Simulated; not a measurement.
# As8K2Cl2O12H, a composed functional: a self-consistent calculation at fixed positions

Program: an electronic-structure code (development build), plane waves with its own PAW datasets. The cell is a crystal's, with a point defect. It was generated, and needn't be a real material.

## Input

Lengths are in Å, energies in eV and positions fractional. Keys for the starting density, mixing and convergence are left out.

```yaml
crystal:
  lattice:
    - [7.943486, 4.595504, 0.029181]
    - [-2.689073, 4.666941, -0.014996]
    - [5.353681, -0.043446, 8.955424]
  atoms:
    - { symbol: As, position: [0.017972, 0.651781, 0.292772] }
    - { symbol: As, position: [0.509589, 0.159424, 0.286727] }
    - { symbol: As, position: [0.174358, 0.136941, 0.302541] }
    - { symbol: As, position: [0.674675, 0.669306, 0.303637] }
    - { symbol: As, position: [0.320815, 0.390312, 0.712151] }
    - { symbol: As, position: [0.815861, 0.839127, 0.684176] }
    - { symbol: As, position: [0.488068, 0.853971, 0.708973] }
    - { symbol: As, position: [0.96815, 0.379154, 0.716678] }
    - { symbol: K, position: [0.007615, 0.000197, 0.977665] }
    - { symbol: K, position: [0.481899, 0.47326, 0.009998] }
    - { symbol: Cl, position: [0.251598, 0.767086, 0.497512] }
    - { symbol: Cl, position: [0.735003, 0.226107, 0.510923] }
    - { symbol: O, position: [0.153216, 0.365085, 0.180906] }
    - { symbol: O, position: [0.649689, 0.864921, 0.180002] }
    - { symbol: O, position: [0.447267, 0.072928, 0.162296] }
    - { symbol: O, position: [0.898741, 0.592951, 0.195873] }
    - { symbol: O, position: [0.181663, 0.814233, 0.182911] }
    - { symbol: O, position: [0.639654, 0.382093, 0.181789] }
    - { symbol: O, position: [0.361271, 0.128141, 0.79952] }
    - { symbol: O, position: [0.812109, 0.692258, 0.838236] }
    - { symbol: O, position: [0.350965, 0.642046, 0.804952] }
    - { symbol: O, position: [0.838359, 0.154715, 0.815044] }
    - { symbol: O, position: [0.102456, 0.420032, 0.811385] }
    - { symbol: O, position: [0.605416, 0.914519, 0.826786] }
    - { symbol: H, position: [0.841582, 0.91987, 0.478756] }
kpoints:
  mp_grid: { grid: [3, 4, 2], shift: [0.5, 0.5, 0.0] }
magnetization:
  spin_polarized: false
scf:
  occupations: { method: fermi_dirac }
  lower_state_search: "off"
hamiltonian:
  pseudopotentials: { kind: paw }
  xc:
    exchange: { pbe: { weight: 1.0, kappa: 1.151, mu: 0.1496 } }
    correlation: lda
total_charge: 1
basis:
  ecutwfc: 420
```

## Result

- Free energy: -50985.0766 eV per cell, -2039.4031 eV per atom (its zero depends on the PAW datasets)
- Energy extrapolated to zero smearing: -50985.0743 eV per cell
- Valence electrons: 224
- k-points at the start of the run: 12
- Spin: not polarised

Electrons near each atom are the smooth valence density's integral over a sphere (radii in Å: As 1.40, K 1.40, Cl 1.28, O 0.95, H 0.66). The spheres may overlap, only waves up to 11 Å⁻¹ are summed, and the values aren't ionic charges.

| Atom | Electrons |
|---|---|
| As 1 | 15.26 |
| As 2 | 15.63 |
| As 3 | 13.99 |
| As 4 | 14.56 |
| As 5 | 15.71 |
| As 6 | 14.50 |
| As 7 | 15.23 |
| As 8 | 14.48 |
| K 9 | 7.78 |
| K 10 | 7.80 |
| Cl 11 | 6.15 |
| Cl 12 | 6.12 |
| O 13 | 5.69 |
| O 14 | 5.71 |
| O 15 | 5.80 |
| O 16 | 5.78 |
| O 17 | 5.72 |
| O 18 | 5.70 |
| O 19 | 5.85 |
| O 20 | 5.59 |
| O 21 | 6.04 |
| O 22 | 5.64 |
| O 23 | 5.77 |
| O 24 | 5.70 |
| H 25 | 0.51 |

Long-wave Fourier components of the smooth valence density, as its integral over the cell times exp(-iG·r), in electrons:

| h k l | d, Å | Re | Im |
|---|---|---|---|
| 0 0 1 | 8.933 | -0.29 | 1.23 |
| 1 0 1 | 8.184 | -4.48 | -1.30 |
| 1 0 0 | 8.142 | -5.09 | 2.54 |
| 0 1 -1 | 5.165 | -1.71 | -2.14 |
| 0 1 0 | 5.149 | -0.83 | 7.39 |
| 1 0 2 | 5.010 | 4.15 | 7.25 |
| 1 0 -1 | 4.981 | -0.86 | -2.27 |
| 1 1 0 | 4.649 | -44.3 | 7.24 |
| 1 -1 1 | 4.642 | -48.1 | -0.25 |
| 2 0 1 | 4.588 | -44.8 | -5.49 |
| 0 0 2 | 4.466 | -96.8 | 0.74 |
| 1 -1 2 | 4.133 | 11.5 | 3.51 |
| 1 1 -1 | 4.127 | 7.28 | 0.21 |
| 1 1 1 | 4.121 | 5.08 | 1.49 |

This state isn't known to be the ground state.
